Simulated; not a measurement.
# Pr2H4, PBE: a self-consistent calculation at fixed positions

Program: an electronic-structure code (development build), plane waves with its own PAW datasets. The cell is disordered. It was generated, and needn't be a real material.

## Input

Lengths are in Å, energies in eV and positions fractional. Keys for the starting density, mixing and convergence are left out.

```yaml
crystal:
  lattice:
    - [5.111103, 0.394428, -0.660876]
    - [0.407357, 3.50647, -0.407999]
    - [1.155812, 0.06713, 4.860743]
  atoms:
    - { symbol: Pr, position: [0.957271, 0.570527, 0.795917] }
    - { symbol: Pr, position: [0.453766, 0.883706, 0.400562] }
    - { symbol: H, position: [0.731843, 0.312504, 0.159764] }
    - { symbol: H, position: [0.449862, 0.91582, 0.882332] }
    - { symbol: H, position: [0.326986, 0.38194, 0.112376] }
    - { symbol: H, position: [0.528723, 0.485558, 0.980733] }
kpoints:
  mp_grid: { grid: [4, 5, 4], shift: [0.5, 0.0, 0.0] }
magnetization:
  spin_polarized: false
scf:
  occupations: { method: fermi_dirac }
  lower_state_search: "off"
hamiltonian:
  pseudopotentials: { kind: paw }
  xc: pbe
basis:
  ecutwfc: 420
```

## Result

- Free energy: -13930.3188 eV per cell, -2321.7198 eV per atom (its zero depends on the PAW datasets)
- Energy extrapolated to zero smearing: -13929.8921 eV per cell
- Valence electrons: 30
- k-points at the start of the run: 40
- Spin: not polarised

Electrons near each atom are the smooth valence density's integral over a sphere (radii in Å: Pr 1.40, H 0.66). The spheres may overlap, only waves up to 11 Å⁻¹ are summed, and the values aren't ionic charges.

| Atom | Electrons |
|---|---|
| Pr 1 | 10.44 |
| Pr 2 | 10.47 |
| H 3 | 0.60 |
| H 4 | 0.59 |
| H 5 | 0.62 |
| H 6 | 0.56 |

Long-wave Fourier components of the smooth valence density, as the integral over the cell of the density times exp(-iG·r), in electrons:

| h k l | d, Å | Re | Im |
|---|---|---|---|
| 1 0 0 | 5.022 | -2.14 | -0.22 |
| 0 0 1 | 4.946 | -2.22 | 2.80 |
| 1 0 1 | 3.763 | 3.33 | 12.7 |
| 0 1 0 | 3.463 | -1.95 | 6.37 |
| 1 0 -1 | 3.326 | 7.57 | -7.32 |
| 1 1 0 | 3.185 | -8.35 | -4.27 |
| 0 1 -1 | 2.974 | -4.34 | 3.42 |
| 0 1 1 | 2.717 | -5.97 | -7.76 |
| 1 1 -1 | 2.691 | 3.62 | 7.05 |
| 1 1 1 | 2.666 | -1.44 | -0.26 |
| 1 -1 0 | 2.604 | -7.43 | -1.06 |
| 2 0 0 | 2.511 | 7.21 | 4.94 |
| 0 0 2 | 2.473 | -1.89 | 5.67 |
| 1 -1 1 | 2.445 | 5.69 | -3.25 |

This state isn't known to be the ground state. Spin polarisation was switched off, and a magnetic state may lie much lower.
